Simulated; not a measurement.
# Mg4Tb4B4, PBE: a self-consistent calculation at fixed positions

Program: an electronic-structure code (development build), plane waves with its own PAW datasets. The cell is a known structure type with other elements put in, then strained and with its atoms displaced. It was generated, and needn't be a real material.

## Input

Lengths are in Å, energies in eV and positions fractional. Keys for the starting density, mixing and convergence are left out.

```yaml
crystal:
  lattice:
    - [7.147849, 0.01481, 0.180863]
    - [0.00878, 4.129678, 0.094445]
    - [0.201112, 0.177134, 8.22956]
  atoms:
    - { symbol: Mg, position: [0.659537, 0.228501, 0.052053] }
    - { symbol: Mg, position: [0.852344, 0.785619, 0.567235] }
    - { symbol: Mg, position: [0.146488, 0.248879, 0.448032] }
    - { symbol: Mg, position: [0.348727, 0.775084, 0.945287] }
    - { symbol: Tb, position: [0.526831, 0.240278, 0.679762] }
    - { symbol: Tb, position: [0.006143, 0.781869, 0.180193] }
    - { symbol: Tb, position: [0.000996, 0.280601, 0.797732] }
    - { symbol: Tb, position: [0.489314, 0.773706, 0.324375] }
    - { symbol: B, position: [0.263849, 0.272585, 0.133375] }
    - { symbol: B, position: [0.230318, 0.737394, 0.630635] }
    - { symbol: B, position: [0.768141, 0.248701, 0.406308] }
    - { symbol: B, position: [0.733761, 0.740864, 0.877897] }
kpoints:
  mp_grid: { grid: [3, 4, 3], shift: [0.5, 0.5, 0.5] }
magnetization:
  spin_polarized: false
scf:
  occupations: { method: fermi_dirac }
  lower_state_search: "off"
hamiltonian:
  pseudopotentials: { kind: paw }
  xc: pbe
basis:
  ecutwfc: 420
```

## Result

- Free energy: -48071.5056 eV per cell, -4005.9588 eV per atom (its zero depends on the PAW datasets)
- Energy extrapolated to zero smearing: -48069.8543 eV per cell
- Valence electrons: 128
- k-points at the start of the run: 18
- Spin: not polarised

Electrons near each atom are the smooth valence density's integral over a sphere (radii in Å: Mg 1.40, Tb 1.40, B 1.15). The spheres may overlap, only waves up to 11 Å⁻¹ are summed, and the values aren't ionic charges.

| Atom | Electrons |
|---|---|
| Mg 1 | 8.99 |
| Mg 2 | 9.11 |
| Mg 3 | 9.03 |
| Mg 4 | 8.98 |
| Tb 5 | 16.84 |
| Tb 6 | 16.84 |
| Tb 7 | 16.87 |
| Tb 8 | 16.81 |
| B 9 | 2.36 |
| B 10 | 2.36 |
| B 11 | 2.38 |
| B 12 | 2.38 |

Long-wave Fourier components of the smooth valence density, as its integral over the cell times exp(-iG·r), in electrons:

| h k l | d, Å | Re | Im |
|---|---|---|---|
| 0 0 1 | 8.216 | -2.84 | 2.44 |
| 1 0 0 | 7.141 | 1.20 | 1.27 |
| 1 0 1 | 5.527 | 0.95 | 0.39 |
| 1 0 -1 | 5.262 | 9.92 | -1.83 |
| 0 1 0 | 4.127 | 6.73 | -0.39 |
| 0 0 2 | 4.108 | -13.3 | -3.56 |
| 0 1 1 | 3.755 | 32.2 | -2.93 |
| 1 0 2 | 3.640 | 7.73 | -4.09 |
| 0 1 -1 | 3.624 | -32.7 | 7.30 |
| 1 1 0 | 3.577 | 1.14 | 0.89 |
| 2 0 0 | 3.571 | 34.5 | -3.60 |
| 1 -1 0 | 3.569 | -6.82 | 2.00 |
| 1 0 -2 | 3.487 | -14.1 | 4.32 |
| 1 1 1 | 3.358 | 16.0 | -2.16 |

This state isn't known to be the ground state.
